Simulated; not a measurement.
# ThSe, PBE: a self-consistent calculation at fixed positions

Program: an electronic-structure code (development build), plane waves with its own PAW datasets. The cell is a known structure type with other elements put in, then strained and with its atoms displaced. It was generated, and needn't be a real material.

## Input

Lengths are in Å, energies in eV and positions fractional. Keys for the starting density, mixing and convergence are left out.

```yaml
crystal:
  lattice:
    - [-0.007578, 2.902681, 2.831488]
    - [2.982498, -0.078392, 2.902302]
    - [2.993607, 2.984605, -0.089501]
  atoms:
    - { symbol: Th, position: [0.984274, 0.012017, 0.035573] }
    - { symbol: Se, position: [0.494187, 0.480175, 0.508378] }
kpoints:
  mp_grid: { grid: [5, 5, 5], shift: [0.5, 0.5, 0.5] }
magnetization:
  spin_polarized: false
scf:
  occupations: { method: fermi_dirac }
  lower_state_search: "off"
hamiltonian:
  pseudopotentials: { kind: paw }
  xc: pbe
basis:
  ecutwfc: 420
```

## Result

- Free energy: -18705.6688 eV per cell, -9352.8344 eV per atom (its zero depends on the PAW datasets)
- Energy extrapolated to zero smearing: -18705.6377 eV per cell
- Valence electrons: 28
- k-points at the start of the run: 63
- Spin: not polarised

Electrons near each atom are the smooth valence density's integral over a sphere (radii in Å: Th 1.40, Se 1.40). The spheres may overlap, only waves up to 11 Å⁻¹ are summed, and the values aren't ionic charges.

| Atom | Electrons |
|---|---|
| Th 1 | 8.61 |
| Se 2 | 15.34 |

Long-wave Fourier components of the smooth valence density, as the integral over the cell of the density times exp(-iG·r), in electrons:

| h k l | d, Å | Re | Im |
|---|---|---|---|
| 0 0 1 | 3.490 | -6.99 | -0.51 |
| 0 1 0 | 3.473 | -6.82 | -1.87 |
| 1 0 0 | 3.362 | -6.97 | 0.05 |
| 1 1 1 | 3.350 | -7.00 | -2.22 |
| 0 1 1 | 2.992 | 14.4 | -0.34 |
| 1 0 1 | 2.979 | 14.5 | -0.64 |
| 1 1 0 | 2.908 | 14.0 | 1.79 |
| 0 1 -1 | 2.140 | 9.62 | 1.68 |
| 1 1 2 | 2.112 | 9.48 | -0.09 |
| 1 -1 0 | 2.110 | 9.53 | -0.49 |
| 1 0 -1 | 2.092 | 9.35 | 1.13 |
| 1 2 1 | 2.079 | 9.10 | 1.54 |
| 2 1 1 | 2.027 | 8.95 | 1.03 |
| 1 0 2 | 1.823 | -6.45 | 0.27 |

This state isn't known to be the ground state.
